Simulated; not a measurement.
# Cs2Pb2Cl6, PBE with spin-orbit coupling: a self-consistent calculation at fixed positions

Program: an electronic-structure code (development build), plane waves with its own PAW datasets. The cell is a known structure type with other elements put in, at an estimated volume. It was generated, and needn't be a real material.

## Input

Lengths are in Å, energies in eV and positions fractional. Keys for the starting density, mixing and convergence are left out.

```yaml
crystal:
  lattice:
    - [3.842411, 6.655251, 0.0]
    - [-3.842411, 6.655251, 0.0]
    - [0.0, 0.0, 6.591832]
  atoms:
    - { symbol: Cs, position: [0.3333, 0.3334, 0.75] }
    - { symbol: Cs, position: [0.6666, 0.6667, 0.25] }
    - { symbol: Pb, position: [0.0, 0.0, 0.0014] }
    - { symbol: Pb, position: [0.0, 0.0, 0.5014] }
    - { symbol: Cl, position: [0.1572, 0.6856, 0.2772] }
    - { symbol: Cl, position: [0.3144, 0.8428, 0.7772] }
    - { symbol: Cl, position: [0.1572, 0.1572, 0.2772] }
    - { symbol: Cl, position: [0.8428, 0.3144, 0.7772] }
    - { symbol: Cl, position: [0.6856, 0.1572, 0.2772] }
    - { symbol: Cl, position: [0.8428, 0.8428, 0.7772] }
kpoints:
  mp_grid: { grid: [3, 3, 3], shift: [0.0, 0.0, 0.0] }
magnetization:
  noncollinear: true
  spin_orbit: true
scf:
  occupations: { method: cold, width: 0.0107 }
hamiltonian:
  pseudopotentials: { kind: paw_fr }
  xc: pbe
basis:
  ecutwfc: 420
```

## Result

- Free energy: -41729.5683 eV per cell, -4172.9568 eV per atom (its zero depends on the PAW datasets)
- Energy extrapolated to zero smearing: -41729.5683 eV per cell
- Valence electrons: 88
- k-points at the start of the run: 10
- Spin: spinor wavefunctions, with every site's spin moment under 0.01 μB

Electrons near each atom are the smooth valence density's integral over a sphere (radii in Å: Cs 1.40, Pb 1.40, Cl 1.28). The spheres may overlap, only waves up to 11 Å⁻¹ are summed, and the values aren't ionic charges.

| Atom | Electrons |
|---|---|
| Cs 1 | 6.67 |
| Cs 2 | 6.67 |
| Pb 3 | 12.12 |
| Pb 4 | 12.12 |
| Cl 5 | 6.26 |
| Cl 6 | 6.26 |
| Cl 7 | 6.26 |
| Cl 8 | 6.26 |
| Cl 9 | 6.26 |
| Cl 10 | 6.26 |

Long-wave Fourier components of the smooth valence density, as its integral over the cell times exp(-iG·r), in electrons:

| h k l | d, Å | Re | Im |
|---|---|---|---|
| 0 1 0 | 6.655 | 25.7 | 0.00 |
| 1 0 0 | 6.655 | 25.7 | 0.00 |
| 1 1 0 | 6.655 | 25.7 | 0.00 |
| 0 1 1 | 4.683 | 1.46 | 1.40 |
| 0 1 -1 | 4.683 | -1.46 | 1.40 |
| 1 0 1 | 4.683 | 1.46 | 1.40 |
| 1 0 -1 | 4.683 | -1.46 | 1.40 |
| 1 1 1 | 4.683 | -1.46 | -1.40 |
| 1 1 -1 | 4.683 | 1.46 | -1.40 |
| 1 -1 0 | 3.842 | 18.3 | 0.01 |
| 1 2 0 | 3.842 | 18.3 | 0.00 |
| 2 1 0 | 3.842 | 18.3 | 0.00 |
| 0 2 0 | 3.328 | 0.94 | 0.00 |
| 2 0 0 | 3.328 | 0.94 | 0.00 |

This state isn't known to be the ground state.
